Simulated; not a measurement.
# Ta4Se8Pb4, r2SCAN: a self-consistent calculation at fixed positions

Program: an electronic-structure code (development build), plane waves with its own PAW datasets. The cell is a slab in vacuum. It was generated, and needn't be a real material.

## Input

Lengths are in Å, energies in eV and positions fractional. Keys for the starting density, mixing and convergence are left out.

```yaml
crystal:
  lattice:
    - [6.000648, 0.0, 0.0]
    - [-0.005071, -9.566676, 0.0]
    - [0.0, 0.0, 22.35706197]
  atoms:
    - { symbol: Ta, position: [0.575177, 0.508401, 0.38980327] }
    - { symbol: Ta, position: [0.097659, 0.49809, 0.46608282] }
    - { symbol: Ta, position: [0.602548, 0.48816, 0.53592808] }
    - { symbol: Ta, position: [0.062335, 0.501933, 0.60627873] }
    - { symbol: Se, position: [0.24225, 0.307906, 0.38402578] }
    - { symbol: Se, position: [0.770155, 0.307355, 0.46829629] }
    - { symbol: Se, position: [0.226201, 0.307055, 0.5422728] }
    - { symbol: Se, position: [0.756955, 0.263817, 0.61064312] }
    - { symbol: Se, position: [0.250395, 0.677617, 0.38051222] }
    - { symbol: Se, position: [0.751069, 0.673987, 0.46741488] }
    - { symbol: Se, position: [0.276582, 0.702579, 0.55504612] }
    - { symbol: Se, position: [0.755688, 0.701447, 0.61318641] }
    - { symbol: Pb, position: [0.207947, 0.991406, 0.38019307] }
    - { symbol: Pb, position: [0.76352, 0.984767, 0.47168332] }
    - { symbol: Pb, position: [0.267411, 0.013191, 0.53262706] }
    - { symbol: Pb, position: [0.791129, 0.984748, 0.61980693] }
kpoints:
  mp_grid: { grid: [3, 2, 1], shift: [0.0, 0.0, 0.0] }
magnetization:
  spin_polarized: false
scf:
  occupations: { method: gaussian, width: 0.0447 }
  lower_state_search: "off"
hamiltonian:
  pseudopotentials: { kind: paw }
  xc: r2scan
efield:
  axis: 3
  dipole_correction: true
  amplitude: 0.107
basis:
  ecutwfc: 500
```

## Result

- Free energy: -131287.1187 eV per cell, -8205.4449 eV per atom (its zero depends on the PAW datasets)
- Energy extrapolated to zero smearing: -131287.1129 eV per cell
- Valence electrons: 236
- k-points at the start of the run: 4
- Spin: not polarised

Electrons near each atom are the smooth valence density's integral over a sphere (radii in Å: Ta 1.40, Se 1.40, Pb 1.40). The spheres may overlap, only waves up to 11 Å⁻¹ are summed, and the values aren't ionic charges.

| Atom | Electrons |
|---|---|
| Ta 1 | 10.91 |
| Ta 2 | 10.97 |
| Ta 3 | 11.00 |
| Ta 4 | 10.95 |
| Se 5 | 14.99 |
| Se 6 | 15.15 |
| Se 7 | 15.19 |
| Se 8 | 15.01 |
| Se 9 | 15.07 |
| Se 10 | 15.24 |
| Se 11 | 15.03 |
| Se 12 | 15.07 |
| Pb 13 | 11.86 |
| Pb 14 | 11.94 |
| Pb 15 | 11.96 |
| Pb 16 | 11.96 |

Long-wave Fourier components of the smooth valence density, as its integral over the cell times exp(-iG·r), in electrons:

| h k l | d, Å | Re | Im |
|---|---|---|---|
| 0 0 1 | 22.357 | -201 | 2.54 |
| 0 0 2 | 11.178 | 115 | -6.03 |
| 0 1 0 | 9.567 | -36.6 | 0.14 |
| 0 1 1 | 8.795 | 31.9 | 5.24 |
| 0 1 -1 | 8.795 | 33.2 | -3.39 |
| 0 0 3 | 7.452 | -22.1 | 9.88 |
| 0 1 2 | 7.268 | -20.7 | -9.26 |
| 0 1 -2 | 7.268 | -22.8 | 2.48 |
| 1 0 0 | 6.001 | 9.70 | 1.27 |
| 0 1 3 | 5.879 | 6.99 | 9.48 |
| 0 1 -3 | 5.879 | 8.96 | 1.78 |
| 1 0 1 | 5.795 | -39.6 | 4.74 |
| 1 0 -1 | 5.795 | 24.2 | -9.77 |
| 0 0 4 | 5.589 | -37.2 | -11.9 |

This state isn't known to be the ground state.
